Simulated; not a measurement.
# CH3, r2SCAN: a self-consistent calculation at fixed positions

Program: an electronic-structure code (development build), plane waves with its own PAW datasets. The system is an isolated atom, molecule or cluster in a periodic box.

## Input

Lengths are in Å, energies in eV and positions fractional. Keys for the starting density, mixing and convergence are left out.

```yaml
crystal:
  lattice:
    - [9.375627, 0.0, 0.0]
    - [0.0, 9.668712, 0.0]
    - [0.0, 0.0, 8.554049]
  atoms:
    - { symbol: C, position: [0.469515395, 0.486649169, 0.537545863], spin: 1.0 }
    - { symbol: H, position: [0.42070866, 0.587578832, 0.506629966] }
    - { symbol: H, position: [0.57929134, 0.498228136, 0.544812689] }
    - { symbol: H, position: [0.432156109, 0.412421168, 0.455187311] }
kpoints:
  mp_grid: { grid: [1, 1, 1], shift: [0.0, 0.0, 0.0] }
magnetization:
  spin_polarized: true
scf:
  occupations: { method: fermi_dirac }
hamiltonian:
  pseudopotentials: { kind: paw }
  xc: r2scan
basis:
  ecutwfc: 500
```

## Result

- Free energy: -298.0783 eV per cell, -74.5196 eV per atom (its zero depends on the PAW datasets)
- Energy extrapolated to zero smearing: -298.0783 eV per cell
- Valence electrons: 7
- k-points at the start of the run: 1
- Spin: collinear
- Total spin moment of the cell: about 1.0 μB

Electrons near each atom are the smooth valence density's integral over a sphere (radii in Å: C 1.06, H 0.66). The spheres may overlap, only waves up to 11 Å⁻¹ are summed, and the values aren't ionic charges. The spin moments are the program's own, from other spheres that don't overlap.

| Atom | Electrons | Spin moment, μB |
|---|---|---|
| C 1 | 4.25 | 0.16 |
| H 2 | 0.85 | 0.00 |
| H 3 | 0.94 | 0.00 |
| H 4 | 0.90 | 0.00 |

Long-wave Fourier components of the smooth valence density, as its integral over the cell times exp(-iG·r), in electrons:

| h k l | d, Å | Re | Im |
|---|---|---|---|
| 0 1 0 | 9.669 | -6.38 | -0.34 |
| 1 0 0 | 9.376 | -6.27 | -1.13 |
| 0 0 1 | 8.554 | -6.37 | 0.97 |
| 1 1 0 | 6.731 | 5.71 | 1.30 |
| 1 -1 0 | 6.731 | 5.75 | 0.64 |
| 0 1 1 | 6.407 | 5.75 | -0.64 |
| 0 1 -1 | 6.407 | 5.87 | 1.23 |
| 1 0 1 | 6.319 | 5.71 | 0.16 |
| 1 0 -1 | 6.319 | 5.72 | 1.92 |
| 1 1 1 | 5.290 | -5.15 | -0.28 |
| 1 1 -1 | 5.290 | -5.26 | -2.07 |
| 1 -1 1 | 5.290 | -5.28 | 0.21 |
| 1 -1 -1 | 5.290 | -5.19 | -1.41 |
| 0 2 0 | 4.834 | 4.84 | 0.57 |

This state isn't known to be the ground state.
